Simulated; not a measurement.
# Sr2RuO4, r2SCAN with spin-orbit coupling: a self-consistent calculation at fixed positions

Program: an electronic-structure code (development build), plane waves with its own PAW datasets. The cell is strained, with displaced atoms. It was generated, and needn't be a real material.

## Input

Lengths are in Å, energies in eV and positions fractional. Keys for the starting density, mixing and convergence are left out.

```yaml
crystal:
  lattice:
    - [-0.03197, 3.810869, -0.022822]
    - [3.818078, -0.03197, 0.006104]
    - [1.883039, 1.926893, -6.281766]
  atoms:
    - { symbol: Sr, position: [0.322839, 0.346911, 0.302396] }
    - { symbol: Sr, position: [0.672277, 0.716242, 0.675015] }
    - { symbol: Ru, position: [0.977327, 0.93723, 0.054827] }
    - { symbol: O, position: [0.486688, 0.012292, 0.995942] }
    - { symbol: O, position: [0.921593, 0.507193, 0.011447] }
    - { symbol: O, position: [0.150546, 0.304501, 0.63688] }
    - { symbol: O, position: [0.779729, 0.859908, 0.35346] }
kpoints:
  mp_grid: { grid: [5, 5, 3], shift: [0.0, 0.5, 0.0] }
magnetization:
  noncollinear: true
  spin_orbit: true
scf:
  occupations: { method: fermi_dirac, width: 0.0149 }
hamiltonian:
  pseudopotentials: { kind: paw_fr }
  xc: r2scan
basis:
  ecutwfc: 500
```

## Result

- Free energy: -15262.5956 eV per cell, -2180.3708 eV per atom (its zero depends on the PAW datasets)
- Energy extrapolated to zero smearing: -15262.5932 eV per cell
- Valence electrons: 60
- k-points at the start of the run: 38
- Spin: spinor wavefunctions, with every site's spin moment under 0.01 μB

Electrons near each atom are the smooth valence density's integral over a sphere (radii in Å: Sr 1.40, Ru 1.40, O 0.95). The spheres may overlap, only waves up to 11 Å⁻¹ are summed, and the values aren't ionic charges.

| Atom | Electrons |
|---|---|
| Sr 1 | 8.32 |
| Sr 2 | 8.33 |
| Ru 3 | 16.15 |
| O 4 | 5.77 |
| O 5 | 5.83 |
| O 6 | 5.67 |
| O 7 | 5.82 |

Long-wave Fourier components of the smooth valence density, as the integral over the cell of the density times exp(-iG·r), in electrons:

| h k l | d, Å | Re | Im |
|---|---|---|---|
| 0 0 1 | 6.273 | 10.9 | -5.50 |
| 1 0 1 | 3.658 | 7.51 | -0.13 |
| 0 1 0 | 3.655 | 7.09 | 4.03 |
| 0 1 1 | 3.649 | 9.13 | -1.19 |
| 1 0 0 | 3.634 | 8.96 | 4.21 |
| 0 0 2 | 3.136 | 7.97 | -7.95 |
| 1 0 2 | 2.833 | 7.29 | -4.91 |
| 0 1 -1 | 2.824 | 8.38 | 7.21 |
| 0 1 2 | 2.815 | 8.88 | 1.49 |
| 1 0 -1 | 2.800 | 7.57 | 4.24 |
| 1 -1 0 | 2.720 | 14.9 | 2.34 |
| 1 1 1 | 2.675 | 15.9 | -3.03 |
| 1 -1 1 | 2.505 | -8.56 | -12.3 |
| 1 -1 -1 | 2.486 | -4.13 | -4.64 |

A later search on this cell and these settings reached a state 33 meV per atom lower, so the state above isn't the ground state.
